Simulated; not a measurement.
# RbZn3As3, a composed functional: a self-consistent calculation at fixed positions

Program: an electronic-structure code (development build), plane waves with its own PAW datasets. The cell is a crystal's, with a point defect. It was generated, and needn't be a real material.

## Input

Lengths are in Å, energies in eV and positions fractional. Keys for the starting density, mixing and convergence are left out.

```yaml
crystal:
  lattice:
    - [4.172701, 0.031183, -0.027707]
    - [0.031183, 4.479236, -0.141034]
    - [-0.068778, -0.350101, 10.549439]
  atoms:
    - { symbol: Rb, position: [0.981488, 0.002754, 0.503866] }
    - { symbol: Zn, position: [0.008394, 0.487824, 0.160393] }
    - { symbol: Zn, position: [0.502731, 0.003131, 0.157283] }
    - { symbol: Zn, position: [0.005297, 0.478762, 0.840485] }
    - { symbol: As, position: [0.510923, 0.511214, 0.290632] }
    - { symbol: As, position: [0.49217, 0.507324, 0.708612] }
    - { symbol: As, position: [0.998123, 0.997601, 0.996873] }
kpoints:
  mp_grid: { grid: [4, 4, 2], shift: [0.0, 0.0, 0.5] }
magnetization:
  spin_polarized: false
scf:
  occupations: { method: cold, width: 0.0335 }
  lower_state_search: "off"
hamiltonian:
  pseudopotentials: { kind: paw }
  xc: { exchange: slater, correlation: vwn5 }
basis:
  ecutwfc: 420
```

## Result

- Free energy: -27232.4913 eV per cell, -3890.3559 eV per atom (its zero depends on the PAW datasets)
- Energy extrapolated to zero smearing: -27232.4898 eV per cell
- Valence electrons: 90
- k-points at the start of the run: 16
- Spin: not polarised

Electrons near each atom are the smooth valence density's integral over a sphere (radii in Å: Rb 1.40, Zn 1.40, As 1.40). The spheres may overlap, only waves up to 11 Å⁻¹ are summed, and the values aren't ionic charges.

| Atom | Electrons |
|---|---|
| Rb 1 | 7.44 |
| Zn 2 | 11.18 |
| Zn 3 | 11.13 |
| Zn 4 | 11.11 |
| As 5 | 14.04 |
| As 6 | 13.82 |
| As 7 | 13.84 |

Long-wave Fourier components of the smooth valence density, as its integral over the cell times exp(-iG·r), in electrons:

| h k l | d, Å | Re | Im |
|---|---|---|---|
| 0 0 1 | 10.533 | 17.6 | -9.19 |
| 0 0 2 | 5.266 | -16.0 | -9.45 |
| 0 1 0 | 4.472 | -16.2 | -0.77 |
| 0 1 -1 | 4.215 | 6.75 | 6.35 |
| 1 0 0 | 4.172 | 3.27 | 0.38 |
| 0 1 1 | 4.024 | 7.86 | -8.81 |
| 1 0 -1 | 3.896 | 15.7 | -9.19 |
| 1 0 1 | 3.862 | 18.3 | 7.36 |
| 0 1 -2 | 3.523 | 39.1 | 7.94 |
| 0 0 3 | 3.511 | -5.54 | -0.30 |
| 0 1 2 | 3.305 | 37.9 | -7.99 |
| 1 0 -2 | 3.290 | 30.2 | -7.63 |
| 1 0 2 | 3.251 | 28.7 | 9.07 |
| 1 1 0 | 3.072 | 9.31 | -1.43 |

This state isn't known to be the ground state.
